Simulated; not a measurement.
# Cu6P2, a composed functional: a self-consistent calculation at fixed positions

Program: an electronic-structure code (development build), plane waves with its own PAW datasets. The cell is strained, with displaced atoms. It was generated, and needn't be a real material.

## Input

Lengths are in Å, energies in eV and positions fractional. Keys for the starting density, mixing and convergence are left out.

```yaml
crystal:
  lattice:
    - [4.101609, 0.022467, 0.007467]
    - [-2.031347, 3.443968, -0.027349]
    - [0.013114, -0.047886, 7.007264]
  atoms:
    - { symbol: Cu, position: [0.967012, 0.973448, 0.201287] }
    - { symbol: Cu, position: [0.040816, 0.047935, 0.790765] }
    - { symbol: P, position: [0.36002, 0.6854, 0.300079] }
    - { symbol: P, position: [0.631544, 0.297509, 0.714345] }
    - { symbol: Cu, position: [0.353569, 0.680228, 0.564234] }
    - { symbol: Cu, position: [0.69651, 0.37905, 0.427026] }
    - { symbol: Cu, position: [0.309379, 0.696712, 0.966916] }
    - { symbol: Cu, position: [0.656114, 0.352592, 0.056282] }
kpoints:
  mp_grid: { grid: [3, 3, 2], shift: [0, 0, 0] }
magnetization:
  spin_polarized: false
scf:
  occupations: { method: fermi_dirac, width: 0.0106 }
hamiltonian:
  pseudopotentials: { kind: paw }
  xc: { exchange: pbe, correlation: pbe, exx: { coeff: 0.053 } }
basis:
  ecutwfc: 420
```

## Result

The hybrid ran on the mesh above. Its free energy and density were then corrected to a 5×5×3 mesh, by adding the change that a PBE run showed between the two meshes.

- Free energy: -41259.5805 eV per cell, -5157.4476 eV per atom (its zero depends on the PAW datasets)
- Valence electrons: 124
- k-points at the start of the run: 10
- Spin: not polarised

Electrons near each atom are the smooth valence density's integral over a sphere (radii in Å: Cu 1.40, P 1.39). The spheres may overlap, only waves up to 11 Å⁻¹ are summed, and the values aren't ionic charges.

| Atom | Electrons |
|---|---|
| Cu 1 | 18.77 |
| Cu 2 | 18.78 |
| P 3 | 5.64 |
| P 4 | 5.17 |
| Cu 5 | 19.29 |
| Cu 6 | 19.12 |
| Cu 7 | 18.76 |
| Cu 8 | 18.80 |

Long-wave Fourier components of the smooth valence density, as its integral over the cell times exp(-iG·r), in electrons:

| h k l | d, Å | Re | Im |
|---|---|---|---|
| 0 0 1 | 7.007 | 9.57 | -3.07 |
| 1 0 0 | 3.544 | -1.74 | -0.08 |
| 1 -1 0 | 3.510 | -1.73 | -3.60 |
| 0 0 2 | 3.503 | 16.0 | -3.65 |
| 0 1 0 | 3.455 | -3.69 | 3.47 |
| 1 0 -1 | 3.167 | -13.4 | -3.88 |
| 1 0 1 | 3.158 | 30.1 | -3.24 |
| 1 -1 1 | 3.151 | -9.84 | -4.04 |
| 1 -1 -1 | 3.125 | 19.6 | -2.96 |
| 0 1 -1 | 3.116 | 17.3 | -5.40 |
| 0 1 1 | 3.082 | 3.93 | 3.17 |
| 1 0 -2 | 2.496 | -37.5 | -5.85 |
| 1 -1 2 | 2.492 | -36.2 | -4.02 |
| 1 0 2 | 2.487 | -40.0 | 1.93 |

This state isn't known to be the ground state.
